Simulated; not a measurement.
# Ag2F8Au2, r2SCAN: a self-consistent calculation at fixed positions

Program: an electronic-structure code (development build), plane waves with its own PAW datasets. The cell is strained, with displaced atoms. It was generated, and needn't be a real material.

## Input

Lengths are in Å, energies in eV and positions fractional. Keys for the starting density, mixing and convergence are left out.

```yaml
crystal:
  lattice:
    - [-0.023452, 5.519314, -0.012087]
    - [5.690302, -0.023452, -0.16389]
    - [2.986485, 2.759219, -5.403284]
  atoms:
    - { symbol: Ag, position: [0.251078, 0.23195, 0.527806] }
    - { symbol: Ag, position: [0.760482, 0.735853, 0.504065] }
    - { symbol: F, position: [0.524571, 0.010672, 0.278446] }
    - { symbol: F, position: [0.030983, 0.215478, 0.23839] }
    - { symbol: F, position: [0.220157, 0.712537, 0.2228] }
    - { symbol: F, position: [0.679649, 0.537325, 0.248361] }
    - { symbol: F, position: [0.929029, 0.801094, 0.759932] }
    - { symbol: F, position: [0.428609, 0.950576, 0.76908] }
    - { symbol: F, position: [0.286816, 0.442602, 0.738403] }
    - { symbol: F, position: [0.784594, 0.310606, 0.759201] }
    - { symbol: Au, position: [0.491574, 0.008582, 0.989335] }
    - { symbol: Au, position: [0.020889, 0.503224, 0.968048] }
kpoints:
  mp_grid: { grid: [4, 4, 4], shift: [0.5, 0.0, 0.5] }
magnetization:
  spin_polarized: false
scf:
  occupations: { method: cold, width: 0.0134 }
  lower_state_search: "off"
hamiltonian:
  pseudopotentials: { kind: paw }
  xc: r2scan
basis:
  ecutwfc: 500
```

## Result

- Free energy: -48002.9954 eV per cell, -4000.2496 eV per atom (its zero depends on the PAW datasets)
- Energy extrapolated to zero smearing: -48002.9954 eV per cell
- Valence electrons: 132
- k-points at the start of the run: 32
- Spin: not polarised

Electrons near each atom are the smooth valence density's integral over a sphere (radii in Å: Ag 1.40, F 0.96, Au 1.40). The spheres may overlap, only waves up to 11 Å⁻¹ are summed, and the values aren't ionic charges.

| Atom | Electrons |
|---|---|
| Ag 1 | 17.84 |
| Ag 2 | 17.81 |
| F 3 | 6.68 |
| F 4 | 6.78 |
| F 5 | 6.84 |
| F 6 | 6.66 |
| F 7 | 6.78 |
| F 8 | 6.81 |
| F 9 | 6.80 |
| F 10 | 6.80 |
| Au 11 | 18.81 |
| Au 12 | 18.55 |

Long-wave Fourier components of the smooth valence density, as the integral over the cell of the density times exp(-iG·r), in electrons:

| h k l | d, Å | Re | Im |
|---|---|---|---|
| 0 0 1 | 5.309 | 0.26 | 7.46 |
| 0 1 1 | 5.135 | 3.21 | -1.69 |
| 1 0 1 | 4.906 | 2.44 | -0.05 |
| 0 1 0 | 4.895 | 0.15 | 0.39 |
| 1 0 0 | 4.888 | -0.87 | -3.52 |
| 1 -1 0 | 3.976 | -8.66 | -3.54 |
| 1 1 1 | 3.942 | -9.10 | -5.59 |
| 1 -1 -1 | 3.240 | -53.7 | 2.58 |
| 1 1 2 | 3.233 | -49.6 | -1.55 |
| 1 -1 1 | 3.128 | -47.2 | 3.81 |
| 1 1 0 | 3.102 | -49.4 | -3.35 |
| 0 1 2 | 3.085 | -1.73 | 0.71 |
| 1 0 2 | 2.986 | -5.30 | -1.27 |
| 1 0 -1 | 2.973 | -1.29 | -5.57 |

This state isn't known to be the ground state.
